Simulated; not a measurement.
# Pb4Cr2O10, a composed functional: a self-consistent calculation at fixed positions

Program: an electronic-structure code (development build), plane waves with its own PAW datasets. The cell is strained, with displaced atoms. It was generated, and needn't be a real material.

## Input

Lengths are in Å, energies in eV and positions fractional. Keys for the starting density, mixing and convergence are left out.

```yaml
crystal:
  lattice:
    - [0.007194, 5.762502, -0.010684]
    - [7.011512, -2.872382, -0.052195]
    - [3.09839, 0.016007, -6.534475]
  atoms:
    - { symbol: Pb, position: [0.022339, 0.04087, 0.720541] }
    - { symbol: Pb, position: [0.969705, 0.958392, 0.268647] }
    - { symbol: Pb, position: [0.356085, 0.705939, 0.116328] }
    - { symbol: Pb, position: [0.647399, 0.285528, 0.891362] }
    - { symbol: Cr, position: [0.338836, 0.665078, 0.65879] }
    - { symbol: Cr, position: [0.667839, 0.331808, 0.354213] }
    - { symbol: O, position: [0.407376, 0.818985, 0.410542] }
    - { symbol: O, position: [0.59105, 0.17923, 0.590677] }
    - { symbol: O, position: [0.190247, 0.410061, 0.712405] }
    - { symbol: O, position: [0.806308, 0.594409, 0.291696] }
    - { symbol: O, position: [0.583319, 0.702066, 0.775586] }
    - { symbol: O, position: [0.881885, 0.298127, 0.224135] }
    - { symbol: O, position: [0.415076, 0.298105, 0.226005] }
    - { symbol: O, position: [0.126481, 0.709582, 0.769355] }
    - { symbol: O, position: [0.24872, 0.994661, 0.99682] }
    - { symbol: O, position: [0.742684, 0.003791, 0.998294] }
kpoints:
  mp_grid: { grid: [4, 3, 3], shift: [0.5, 0.0, 0.0] }
magnetization:
  spin_polarized: false
scf:
  occupations: { method: gaussian, width: 0.0212 }
  lower_state_search: "off"
hamiltonian:
  pseudopotentials: { kind: paw }
  xc: { exchange: { rpbe: 0.8, pbe: 0.2 }, correlation: lda }
basis:
  ecutwfc: 420
```

## Result

- Free energy: -60645.5093 eV per cell, -3790.3443 eV per atom (its zero depends on the PAW datasets)
- Energy extrapolated to zero smearing: -60645.5093 eV per cell
- Valence electrons: 144
- k-points at the start of the run: 18
- Spin: not polarised

Electrons near each atom are the smooth valence density's integral over a sphere (radii in Å: Pb 1.40, Cr 1.40, O 0.95). The spheres may overlap, only waves up to 11 Å⁻¹ are summed, and the values aren't ionic charges.

| Atom | Electrons |
|---|---|
| Pb 1 | 11.81 |
| Pb 2 | 11.83 |
| Pb 3 | 11.83 |
| Pb 4 | 11.86 |
| Cr 5 | 16.77 |
| Cr 6 | 16.50 |
| O 7 | 5.73 |
| O 8 | 5.81 |
| O 9 | 5.70 |
| O 10 | 5.68 |
| O 11 | 5.72 |
| O 12 | 5.66 |
| O 13 | 5.64 |
| O 14 | 5.69 |
| O 15 | 5.66 |
| O 16 | 5.68 |

Long-wave Fourier components of the smooth valence density, as its integral over the cell times exp(-iG·r), in electrons:

| h k l | d, Å | Re | Im |
|---|---|---|---|
| 0 0 1 | 6.509 | 2.56 | 0.27 |
| 0 1 0 | 6.314 | 4.67 | 0.09 |
| 0 1 1 | 6.033 | 1.02 | 0.50 |
| 1 0 0 | 5.244 | -10.9 | 0.64 |
| 1 -1 0 | 5.241 | -12.2 | 1.45 |
| 1 0 1 | 4.510 | 17.4 | -0.72 |
| 1 -1 -1 | 4.490 | 16.6 | 1.10 |
| 0 1 -1 | 3.782 | 15.2 | -0.04 |
| 1 -1 1 | 3.768 | -14.8 | 0.18 |
| 1 0 -1 | 3.759 | -15.6 | 0.06 |
| 0 1 2 | 3.602 | 27.1 | -2.75 |
| 1 1 1 | 3.579 | -7.68 | 1.07 |
| 1 -2 -1 | 3.567 | -11.9 | -0.68 |
| 0 2 1 | 3.502 | 27.1 | -0.10 |

This state isn't known to be the ground state.
